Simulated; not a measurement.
# Sb, a composed functional: a self-consistent calculation at fixed positions

Program: an electronic-structure code (development build), plane waves with its own PAW datasets. The system is an isolated atom, molecule or cluster in a periodic box.

## Input

Lengths are in Å, energies in eV and positions fractional. Keys for the starting density, mixing and convergence are left out.

```yaml
crystal:
  lattice:
    - [7.624654, 0.0, 0.0]
    - [0.0, 8.224974, 0.0]
    - [0.0, 0.0, 7.69212]
  atoms:
    - { symbol: Sb, position: [0.5, 0.5, 0.5], spin: 3.0 }
kpoints:
  mp_grid: { grid: [1, 1, 1], shift: [0.0, 0.0, 0.0] }
magnetization:
  spin_polarized: true
scf:
  occupations: { method: fermi_dirac }
hamiltonian:
  pseudopotentials: { kind: paw }
  xc:
    exchange: { pbe: { weight: 1.0, kappa: 0.566, mu: 0.1003 } }
    correlation: lda
basis:
  ecutwfc: 420
```

## Result

- Free energy: -6430.3031 eV per cell, -6430.3031 eV per atom (its zero depends on the PAW datasets)
- Energy extrapolated to zero smearing: -6430.3020 eV per cell
- Valence electrons: 15
- k-points at the start of the run: 1
- Spin: collinear
- Total spin moment of the cell: about 3.0 μB

Electrons near each atom are the smooth valence density's integral over a sphere (radii in Å: Sb 1.40). The spheres may overlap, only waves up to 11 Å⁻¹ are summed, and the values aren't ionic charges. The spin moments are the program's own, from other spheres that don't overlap.

| Atom | Electrons | Spin moment, μB |
|---|---|---|
| Sb 1 | 12.84 | 2.98 |

Long-wave Fourier components of the smooth valence density, as its integral over the cell times exp(-iG·r), in electrons:

| h k l | d, Å | Re | Im |
|---|---|---|---|
| 0 1 0 | 8.225 | -13.7 | 0.00 |
| 0 0 1 | 7.692 | -13.6 | 0.00 |
| 1 0 0 | 7.625 | -13.5 | 0.00 |
| 0 1 1 | 5.618 | 12.5 | 0.00 |
| 0 1 -1 | 5.618 | 12.5 | 0.00 |
| 1 1 0 | 5.592 | 12.5 | 0.00 |
| 1 -1 0 | 5.592 | 12.5 | 0.00 |
| 1 0 1 | 5.415 | 12.3 | 0.00 |
| 1 0 -1 | 5.415 | 12.3 | 0.00 |
| 1 1 1 | 4.523 | -11.5 | 0.00 |
| 1 1 -1 | 4.523 | -11.5 | 0.00 |
| 1 -1 1 | 4.523 | -11.5 | 0.00 |
| 1 -1 -1 | 4.523 | -11.5 | 0.00 |
| 0 2 0 | 4.112 | 10.9 | 0.00 |

This state isn't known to be the ground state.
